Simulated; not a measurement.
# Ba2Ta2F8, PBE: a self-consistent calculation at fixed positions

Program: an electronic-structure code (development build), plane waves with its own PAW datasets. The cell is a known structure type with other elements put in, at an estimated volume. It was generated, and needn't be a real material.

## Input

Lengths are in Å, energies in eV and positions fractional. Keys for the starting density, mixing and convergence are left out.

```yaml
crystal:
  lattice:
    - [4.258271, 0.0, 0.0]
    - [2.129135, -7.623079, 0.0]
    - [0.0, 0.0, -6.051629]
  atoms:
    - { symbol: Ba, position: [0.34446, 0.31108, 0.00905] }
    - { symbol: Ba, position: [0.65554, 0.68892, 0.50905] }
    - { symbol: Ta, position: [0.08407, 0.83186, 0.9641] }
    - { symbol: Ta, position: [0.91593, 0.16814, 0.4641] }
    - { symbol: F, position: [0.2026, 0.5948, 0.764] }
    - { symbol: F, position: [0.7974, 0.4052, 0.264] }
    - { symbol: F, position: [0.1672, 0.6656, 0.244] }
    - { symbol: F, position: [0.8328, 0.3344, 0.744] }
    - { symbol: F, position: [0.9643, 0.0714, 0.129] }
    - { symbol: F, position: [0.0357, 0.9286, 0.629] }
    - { symbol: F, position: [0.5782, 0.8436, 0.942] }
    - { symbol: F, position: [0.4218, 0.1564, 0.442] }
kpoints:
  mp_grid: { grid: [5, 3, 3], shift: [0.5, 0.5, 0.0] }
magnetization:
  spin_polarized: false
scf:
  occupations: { method: fermi_dirac, width: 0.0706 }
  lower_state_search: "off"
hamiltonian:
  pseudopotentials: { kind: paw }
  xc: pbe
basis:
  ecutwfc: 420
```

## Result

- Free energy: -38237.8100 eV per cell, -3186.4842 eV per atom (its zero depends on the PAW datasets)
- Energy extrapolated to zero smearing: -38237.6865 eV per cell
- Valence electrons: 102
- k-points at the start of the run: 16
- Spin: not polarised

Electrons near each atom are the smooth valence density's integral over a sphere (radii in Å: Ba 1.40, Ta 1.40, F 0.96). The spheres may overlap, only waves up to 11 Å⁻¹ are summed, and the values aren't ionic charges.

| Atom | Electrons |
|---|---|
| Ba 1 | 7.37 |
| Ba 2 | 7.37 |
| Ta 3 | 11.34 |
| Ta 4 | 11.34 |
| F 5 | 6.73 |
| F 6 | 6.73 |
| F 7 | 6.73 |
| F 8 | 6.73 |
| F 9 | 6.76 |
| F 10 | 6.76 |
| F 11 | 6.73 |
| F 12 | 6.73 |

Long-wave Fourier components of the smooth valence density, as its integral over the cell times exp(-iG·r), in electrons:

| h k l | d, Å | Re | Im |
|---|---|---|---|
| 0 1 0 | 7.623 | 6.81 | 0.00 |
| 0 1 1 | 4.740 | -8.20 | 11.9 |
| 0 1 -1 | 4.740 | 8.20 | 11.9 |
| 1 0 0 | 4.101 | 20.0 | 0.00 |
| 1 1 0 | 4.101 | 20.0 | 0.00 |
| 0 2 0 | 3.812 | -14.1 | 0.00 |
| 1 0 1 | 3.395 | 2.19 | -8.82 |
| 1 0 -1 | 3.395 | -2.19 | -8.82 |
| 1 1 1 | 3.395 | -2.19 | 8.82 |
| 1 1 -1 | 3.395 | 2.19 | 8.82 |
| 1 2 0 | 3.264 | -5.03 | 0.00 |
| 1 -1 0 | 3.264 | -5.03 | 0.00 |
| 0 2 1 | 3.225 | -11.8 | 19.7 |
| 0 2 -1 | 3.225 | 11.8 | 19.7 |

This state isn't known to be the ground state.
